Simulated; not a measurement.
# LuTiO3, r2SCANh: a self-consistent calculation at fixed positions

Program: an electronic-structure code (development build), plane waves with its own PAW datasets. The cell is a known structure type with other elements put in, at an estimated volume. It was generated, and needn't be a real material.

## Input

Lengths are in Å, energies in eV and positions fractional. Keys for the starting density, mixing and convergence are left out.

```yaml
crystal:
  lattice:
    - [3.74736154, 0.0, 0.0]
    - [0.0, 3.74736154, 0.0]
    - [0.0, 0.0, 3.9742597]
  atoms:
    - { symbol: Lu, position: [0.0, 0.0, 0.0] }
    - { symbol: Ti, position: [0.5, 0.5, 0.5368], spin: 0.7 }
    - { symbol: O, position: [0.5, 0.5, 0.11] }
    - { symbol: O, position: [0.5, 0.0, 0.609] }
    - { symbol: O, position: [0.0, 0.5, 0.609] }
  symmetry: { detect: false, time_reversal: true }
kpoints:
  mp_grid: { grid: [3, 3, 3], shift: [0, 0, 0] }
magnetization:
  spin_polarized: true
scf:
  occupations: { method: fermi_dirac }
hamiltonian:
  pseudopotentials: { kind: paw }
  xc: r2scanh
basis:
  ecutwfc: 500
```

## Result

The hybrid ran on the mesh above. Its free energy and density were then corrected to a 5×5×5 mesh, by adding the change that an r2SCAN run showed between the two meshes.

- Free energy: -18957.9527 eV per cell, -3791.5905 eV per atom (its zero depends on the PAW datasets)
- Valence electrons: 55
- k-points at the start of the run: 14
- Spin: collinear
- Total spin moment of the cell: about 0.5 μB

Electrons near each atom are the smooth valence density's integral over a sphere (radii in Å: Lu 1.40, Ti 1.40, O 0.95). The spheres may overlap, only waves up to 11 Å⁻¹ are summed, and the values aren't ionic charges. The spin moments are the program's own, from other spheres that don't overlap.

| Atom | Electrons | Spin moment, μB |
|---|---|---|
| Lu 1 | 22.72 | 0.07 |
| Ti 2 | 13.01 | 0.19 |
| O 3 | 5.85 | -0.01 |
| O 4 | 5.86 | 0.01 |
| O 5 | 5.86 | 0.01 |

Long-wave Fourier components of the smooth valence density, as its integral over the cell times exp(-iG·r), in electrons:

| h k l | d, Å | Re | Im |
|---|---|---|---|
| 0 0 1 | 3.974 | 7.04 | 5.35 |
| 0 1 0 | 3.747 | 5.62 | 0.00 |
| 1 0 0 | 3.747 | 5.62 | 0.00 |
| 0 1 1 | 2.727 | 19.5 | 1.22 |
| 0 1 -1 | 2.727 | 19.5 | -1.22 |
| 1 0 1 | 2.727 | 19.5 | 1.22 |
| 1 0 -1 | 2.727 | 19.5 | -1.22 |
| 1 1 0 | 2.650 | 18.2 | 0.00 |
| 1 -1 0 | 2.650 | 18.2 | 0.00 |
| 1 1 1 | 2.205 | 16.6 | -5.41 |
| 1 1 -1 | 2.205 | 16.6 | 5.41 |
| 1 -1 1 | 2.205 | 16.6 | -5.41 |
| 1 -1 -1 | 2.205 | 16.6 | 5.41 |
| 0 0 2 | 1.987 | 18.6 | -11.2 |

This state isn't known to be the ground state. A hybrid can settle in a wrong state on a partly filled d or f shell, so these values are doubtful.
